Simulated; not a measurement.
# K2NaAlF6, PBE: a self-consistent calculation at fixed positions

Program: an electronic-structure code (development build), plane waves with its own PAW datasets. The cell matches entry 9009341 of the Crystallography Open Database, at 1.006 times its volume per atom.

## Input

Lengths are in Å, energies in eV and positions fractional. Keys for the starting density, mixing and convergence are left out.

```yaml
crystal:
  lattice:
    - [0.0, 4.065977, 4.065977]
    - [4.065977, 0.0, 4.065977]
    - [4.065977, 4.065977, 0.0]
  atoms:
    - { symbol: K, position: [0.25, 0.25, 0.25] }
    - { symbol: K, position: [0.75, 0.75, 0.75] }
    - { symbol: Na, position: [0.5, 0.5, 0.5] }
    - { symbol: Al, position: [0.0, 0.0, 0.0] }
    - { symbol: F, position: [0.7775, 0.2225, 0.2225] }
    - { symbol: F, position: [0.2225, 0.7775, 0.2225] }
    - { symbol: F, position: [0.2225, 0.7775, 0.7775] }
    - { symbol: F, position: [0.7775, 0.2225, 0.7775] }
    - { symbol: F, position: [0.2225, 0.2225, 0.7775] }
    - { symbol: F, position: [0.7775, 0.7775, 0.2225] }
kpoints:
  mp_grid: { grid: [4, 4, 4], shift: [0.0, 0.0, 0.0] }
magnetization:
  spin_polarized: false
scf:
  occupations: { method: fermi_dirac }
  lower_state_search: "off"
hamiltonian:
  pseudopotentials: { kind: paw }
  xc: pbe
basis:
  ecutwfc: 420
```

## Result

- Free energy: -9964.7695 eV per cell, -996.4770 eV per atom (its zero depends on the PAW datasets)
- Energy extrapolated to zero smearing: -9964.7695 eV per cell
- Valence electrons: 72
- k-points at the start of the run: 8
- Spin: not polarised

Electrons near each atom are the smooth valence density's integral over a sphere (radii in Å: K 1.40, Na 1.40, Al 1.40, F 0.96). The spheres may overlap, only waves up to 11 Å⁻¹ are summed, and the values aren't ionic charges.

| Atom | Electrons |
|---|---|
| K 1 | 7.83 |
| K 2 | 7.83 |
| Na 3 | 8.50 |
| Al 4 | 4.74 |
| F 5 | 6.77 |
| F 6 | 6.77 |
| F 7 | 6.77 |
| F 8 | 6.77 |
| F 9 | 6.77 |
| F 10 | 6.77 |

Long-wave Fourier components of the smooth valence density, as its integral over the cell times exp(-iG·r), in electrons:

| h k l | d, Å | Re | Im |
|---|---|---|---|
| 0 0 1 | 4.695 | 0.29 | 0.00 |
| 0 1 0 | 4.695 | 0.29 | 0.00 |
| 1 0 0 | 4.695 | 0.29 | 0.00 |
| 1 1 1 | 4.695 | 0.29 | 0.00 |
| 0 1 1 | 4.066 | 9.01 | 0.00 |
| 1 0 1 | 4.066 | 9.01 | 0.00 |
| 1 1 0 | 4.066 | 9.01 | 0.00 |
| 1 2 1 | 2.875 | 7.06 | 0.00 |
| 2 1 1 | 2.875 | 7.06 | 0.00 |
| 0 1 -1 | 2.875 | 7.06 | 0.00 |
| 1 0 -1 | 2.875 | 7.06 | 0.00 |
| 1 1 2 | 2.875 | 7.06 | 0.00 |
| 1 -1 0 | 2.875 | 7.06 | 0.00 |
| 0 1 2 | 2.452 | -7.45 | 0.00 |

This state isn't known to be the ground state.
